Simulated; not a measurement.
# Sc3P3C3, r2SCAN: a self-consistent calculation at fixed positions

Program: an electronic-structure code (development build), plane waves with its own PAW datasets. The cell is a known structure type with other elements put in, then strained and with its atoms displaced. It was generated, and needn't be a real material.

## Input

Lengths are in Å, energies in eV and positions fractional. Keys for the starting density, mixing and convergence are left out.

```yaml
crystal:
  lattice:
    - [6.397497, 0.037042, 0.139119]
    - [-3.166669, 5.473463, -0.066389]
    - [0.07151, 0.001882, 3.289477]
  atoms:
    - { symbol: Sc, position: [0.246708, 0.003246, 0.972001] }
    - { symbol: Sc, position: [0.74467, 0.762017, 0.015144] }
    - { symbol: Sc, position: [0.006414, 0.259175, 0.002234] }
    - { symbol: P, position: [0.358133, 0.668779, 0.997954] }
    - { symbol: P, position: [0.676693, 0.335751, 0.984397] }
    - { symbol: C, position: [0.593498, 0.010843, 0.488599] }
    - { symbol: C, position: [0.42695, 0.422771, 0.501159] }
    - { symbol: C, position: [0.005602, 0.589583, 0.480357] }
    - { symbol: P, position: [0.000126, 0.001555, 0.486077] }
kpoints:
  mp_grid: { grid: [3, 4, 6], shift: [0.5, 0.5, 0.5] }
magnetization:
  spin_polarized: false
scf:
  occupations: { method: fermi_dirac }
  lower_state_search: "off"
hamiltonian:
  pseudopotentials: { kind: paw }
  xc: r2scan
total_charge: 1
basis:
  ecutwfc: 500
```

## Result

- Free energy: -9455.0614 eV per cell, -1050.5624 eV per atom (its zero depends on the PAW datasets)
- Energy extrapolated to zero smearing: -9454.9749 eV per cell
- Valence electrons: 59
- k-points at the start of the run: 36
- Spin: not polarised

Electrons near each atom are the smooth valence density's integral over a sphere (radii in Å: Sc 1.40, P 1.39, C 1.06). The spheres may overlap, only waves up to 11 Å⁻¹ are summed, and the values aren't ionic charges.

| Atom | Electrons |
|---|---|
| Sc 1 | 10.07 |
| Sc 2 | 10.28 |
| Sc 3 | 10.17 |
| P 4 | 4.54 |
| P 5 | 4.43 |
| C 6 | 3.24 |
| C 7 | 3.24 |
| C 8 | 3.20 |
| P 9 | 5.56 |

Long-wave Fourier components of the smooth valence density, as its integral over the cell times exp(-iG·r), in electrons:

| h k l | d, Å | Re | Im |
|---|---|---|---|
| 1 0 0 | 5.553 | 6.32 | 0.34 |
| 1 -1 0 | 5.497 | 7.18 | 1.26 |
| 0 1 0 | 5.492 | 6.83 | -0.16 |
| 0 0 1 | 3.287 | 14.9 | 0.01 |
| 2 -1 0 | 3.196 | -4.73 | 7.88 |
| 1 1 0 | 3.193 | -3.78 | -8.90 |
| 1 -2 0 | 3.161 | -2.10 | -9.74 |
| 1 0 1 | 2.877 | 5.88 | -0.54 |
| 1 -1 1 | 2.868 | 5.91 | 0.60 |
| 0 1 1 | 2.821 | 5.13 | 0.78 |
| 0 1 -1 | 2.820 | 3.61 | -0.88 |
| 1 0 -1 | 2.783 | 2.62 | 0.30 |
| 2 0 0 | 2.776 | -1.23 | -1.30 |
| 1 -1 -1 | 2.776 | 3.35 | 1.38 |

This state isn't known to be the ground state.
